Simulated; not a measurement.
# Co3B2Ce, HSE06: a self-consistent calculation at fixed positions

Program: an electronic-structure code (development build), plane waves with its own PAW datasets. The cell is strained, with displaced atoms. It was generated, and needn't be a real material.

## Input

Lengths are in Å, energies in eV and positions fractional. Keys for the starting density, mixing and convergence are left out.

```yaml
crystal:
  lattice:
    - [4.9298802, -0.0060282, -0.02216275]
    - [-2.47016067, 4.40113439, 0.0506444]
    - [-0.01330378, 0.02742274, 3.04539394]
  atoms:
    - { symbol: Co, position: [0.49497039, 0.00017639, 0.49050125] }
    - { symbol: Co, position: [0.50952932, 0.49791097, 0.45818586] }
    - { symbol: Co, position: [0.01497491, 0.5037209, 0.5020852] }
    - { symbol: B, position: [0.32939379, 0.66097457, 0.99927024] }
    - { symbol: B, position: [0.67283509, 0.33098919, 0.00950607] }
    - { symbol: Ce, position: [0.99021519, 0.98340359, 0.01797446] }
kpoints:
  mp_grid: { grid: [3, 3, 4], shift: [0, 0, 0] }
magnetization:
  spin_polarized: false
scf:
  occupations: { method: methfessel_paxton, width: 0.1868 }
hamiltonian:
  pseudopotentials: { kind: paw }
  xc: hse06
basis:
  ecutwfc: 420
```

## Result

The hybrid ran on the mesh above. Its free energy and density were then corrected to a 4×4×6 mesh, by adding the change that a PBE run showed between the two meshes.

- Free energy: -22263.7836 eV per cell, -3710.6306 eV per atom (its zero depends on the PAW datasets)
- Valence electrons: 69
- k-points at the start of the run: 19
- Spin: not polarised

Electrons near each atom are the smooth valence density's integral over a sphere (radii in Å: Co 1.39, B 1.15, Ce 1.40). The spheres may overlap, only waves up to 11 Å⁻¹ are summed, and the values aren't ionic charges.

| Atom | Electrons |
|---|---|
| Co 1 | 17.42 |
| Co 2 | 17.49 |
| Co 3 | 17.52 |
| B 4 | 3.01 |
| B 5 | 2.99 |
| Ce 6 | 9.41 |

Long-wave Fourier components of the smooth valence density, as its integral over the cell times exp(-iG·r), in electrons:

| h k l | d, Å | Re | Im |
|---|---|---|---|
| 0 1 0 | 4.398 | -9.48 | 0.86 |
| 1 -1 0 | 4.304 | -9.49 | -0.77 |
| 1 0 0 | 4.296 | -9.34 | -0.51 |
| 0 0 1 | 3.045 | -30.5 | -4.56 |
| 0 1 1 | 2.525 | 13.0 | 2.03 |
| 1 -2 0 | 2.522 | -6.58 | -0.50 |
| 1 1 0 | 2.517 | -6.55 | 1.01 |
| 1 -1 -1 | 2.505 | 14.1 | 3.04 |
| 1 0 1 | 2.486 | 13.2 | 4.46 |
| 1 0 -1 | 2.483 | 12.7 | -2.54 |
| 0 1 -1 | 2.483 | 13.0 | -1.67 |
| 1 -1 1 | 2.467 | 13.2 | -2.44 |
| 2 -1 0 | 2.465 | -6.44 | 4.07 |
| 0 2 0 | 2.199 | 32.3 | 0.12 |

This state isn't known to be the ground state.
